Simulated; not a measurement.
# Au2Cl6Cs2, r2SCAN: a self-consistent calculation at fixed positions

Program: an electronic-structure code (development build), plane waves with its own PAW datasets. The cell is a known structure type with other elements put in, at an estimated volume. It was generated, and needn't be a real material.

## Input

Lengths are in Å, energies in eV and positions fractional. Keys for the starting density, mixing and convergence are left out.

```yaml
crystal:
  lattice:
    - [0.0, 7.485281, 0.0]
    - [7.485281, 0.0, 0.0]
    - [3.742641, 3.742641, -5.454352]
  atoms:
    - { symbol: Au, position: [0.0, 0.0, 0.0] }
    - { symbol: Au, position: [0.5, 0.5, 0.0] }
    - { symbol: Cl, position: [0.222, 0.222, 0.0] }
    - { symbol: Cl, position: [0.222, 0.778, 0.0] }
    - { symbol: Cl, position: [0.778, 0.778, 0.0] }
    - { symbol: Cl, position: [0.778, 0.222, 0.0] }
    - { symbol: Cl, position: [0.7122, 0.7122, 0.5756] }
    - { symbol: Cl, position: [0.2878, 0.2878, 0.4244] }
    - { symbol: Cs, position: [0.75, 0.25, 0.5] }
    - { symbol: Cs, position: [0.25, 0.75, 0.5] }
kpoints:
  mp_grid: { grid: [3, 3, 4], shift: [0.0, 0.0, 0.5] }
magnetization:
  spin_polarized: false
scf:
  occupations: { method: fermi_dirac, width: 0.0846 }
  lower_state_search: "off"
hamiltonian:
  pseudopotentials: { kind: paw }
  xc: r2scan
basis:
  ecutwfc: 500
```

## Result

- Free energy: -44212.6929 eV per cell, -4421.2693 eV per atom (its zero depends on the PAW datasets)
- Energy extrapolated to zero smearing: -44212.6921 eV per cell
- Valence electrons: 98
- k-points at the start of the run: 12
- Spin: not polarised

Electrons near each atom are the smooth valence density's integral over a sphere (radii in Å: Au 1.40, Cl 1.28, Cs 1.40). The spheres may overlap, only waves up to 11 Å⁻¹ are summed, and the values aren't ionic charges.

| Atom | Electrons |
|---|---|
| Au 1 | 17.90 |
| Au 2 | 17.82 |
| Cl 3 | 6.22 |
| Cl 4 | 6.22 |
| Cl 5 | 6.22 |
| Cl 6 | 6.22 |
| Cl 7 | 6.26 |
| Cl 8 | 6.26 |
| Cs 9 | 6.67 |
| Cs 10 | 6.67 |

Long-wave Fourier components of the smooth valence density, as its integral over the cell times exp(-iG·r), in electrons:

| h k l | d, Å | Re | Im |
|---|---|---|---|
| 0 1 0 | 6.172 | 1.27 | 0.00 |
| 0 1 1 | 6.172 | 1.27 | 0.00 |
| 1 0 0 | 6.172 | 1.27 | 0.00 |
| 1 0 1 | 6.172 | 1.27 | 0.00 |
| 0 0 1 | 5.454 | 32.5 | 0.00 |
| 1 1 1 | 5.293 | 31.9 | 0.00 |
| 1 -1 0 | 5.293 | 31.9 | 0.00 |
| 1 1 0 | 3.798 | 28.6 | 0.00 |
| 1 -1 1 | 3.798 | 28.6 | 0.00 |
| 1 -1 -1 | 3.798 | 28.6 | 0.00 |
| 1 1 2 | 3.798 | 28.6 | 0.00 |
| 0 2 1 | 3.743 | 28.0 | 0.00 |
| 2 0 1 | 3.743 | 28.0 | 0.00 |
| 0 1 2 | 3.271 | 7.77 | 0.00 |

This state isn't known to be the ground state.
